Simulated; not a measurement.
# Cd2Nd4S8, r2SCAN: a self-consistent calculation at fixed positions

Program: an electronic-structure code (development build), plane waves with its own PAW datasets. The cell is a known structure type with other elements put in, then strained and with its atoms displaced. It was generated, and needn't be a real material.

## Input

Lengths are in Å, energies in eV and positions fractional. Keys for the starting density, mixing and convergence are left out.

```yaml
crystal:
  lattice:
    - [-0.022441, 5.52982, 5.627667]
    - [5.600392, -0.06042, 5.665646]
    - [5.633651, 5.601058, -0.093679]
  atoms:
    - { symbol: Cd, position: [0.131618, 0.126147, 0.134156] }
    - { symbol: Cd, position: [0.870887, 0.876619, 0.871499] }
    - { symbol: Nd, position: [0.500576, 0.491281, 0.48954] }
    - { symbol: Nd, position: [0.024351, 0.5049, 0.480619] }
    - { symbol: Nd, position: [0.500147, 0.478467, 0.027927] }
    - { symbol: Nd, position: [0.473779, 0.991142, 0.525461] }
    - { symbol: S, position: [0.268715, 0.227369, 0.272847] }
    - { symbol: S, position: [0.279855, 0.745009, 0.752841] }
    - { symbol: S, position: [0.256667, 0.254547, 0.743149] }
    - { symbol: S, position: [0.748395, 0.292229, 0.728726] }
    - { symbol: S, position: [0.704996, 0.249299, 0.259703] }
    - { symbol: S, position: [0.752127, 0.739025, 0.731033] }
    - { symbol: S, position: [0.244411, 0.74857, 0.274553] }
    - { symbol: S, position: [0.761529, 0.739524, 0.285565] }
kpoints:
  mp_grid: { grid: [3, 3, 3], shift: [0.5, 0.5, 0.0] }
magnetization:
  spin_polarized: false
scf:
  occupations: { method: fermi_dirac, width: 0.0113 }
  lower_state_search: standard
hamiltonian:
  pseudopotentials: { kind: paw }
  xc: r2scan
basis:
  ecutwfc: 500
```

## Result

- Free energy: -53175.7869 eV per cell, -3798.2705 eV per atom (its zero depends on the PAW datasets)
- Energy extrapolated to zero smearing: -53175.7749 eV per cell
- Valence electrons: 144
- k-points at the start of the run: 14
- Spin: not polarised

Electrons near each atom are the smooth valence density's integral over a sphere (radii in Å: Cd 1.40, Nd 1.40, S 1.32). The spheres may overlap, only waves up to 11 Å⁻¹ are summed, and the values aren't ionic charges.

| Atom | Electrons |
|---|---|
| Cd 1 | 18.69 |
| Cd 2 | 18.55 |
| Nd 3 | 11.56 |
| Nd 4 | 11.62 |
| Nd 5 | 11.60 |
| Nd 6 | 11.66 |
| S 7 | 5.54 |
| S 8 | 5.46 |
| S 9 | 5.44 |
| S 10 | 5.40 |
| S 11 | 5.53 |
| S 12 | 5.41 |
| S 13 | 5.49 |
| S 14 | 5.42 |

Long-wave Fourier components of the smooth valence density, as the integral over the cell of the density times exp(-iG·r), in electrons:

| h k l | d, Å | Re | Im |
|---|---|---|---|
| 0 0 1 | 6.587 | -2.91 | -2.56 |
| 0 1 0 | 6.536 | 1.06 | -1.18 |
| 1 0 0 | 6.477 | -0.92 | -3.84 |
| 1 1 1 | 6.443 | 0.36 | -0.96 |
| 1 1 0 | 5.692 | -1.22 | 1.28 |
| 0 1 1 | 5.628 | -1.42 | 1.16 |
| 1 0 1 | 5.595 | -2.56 | 2.35 |
| 0 1 -1 | 4.037 | 32.2 | -4.37 |
| 1 0 -1 | 4.022 | 31.5 | 2.27 |
| 1 2 1 | 3.983 | -31.3 | 3.55 |
| 1 1 2 | 3.971 | -31.6 | 1.19 |
| 1 -1 0 | 3.964 | 31.3 | -4.85 |
| 2 1 1 | 3.944 | -31.6 | 1.25 |
| 1 1 -1 | 3.456 | 33.1 | 3.12 |

This state isn't known to be the ground state. Spin polarisation was switched off, and a magnetic state may lie much lower.
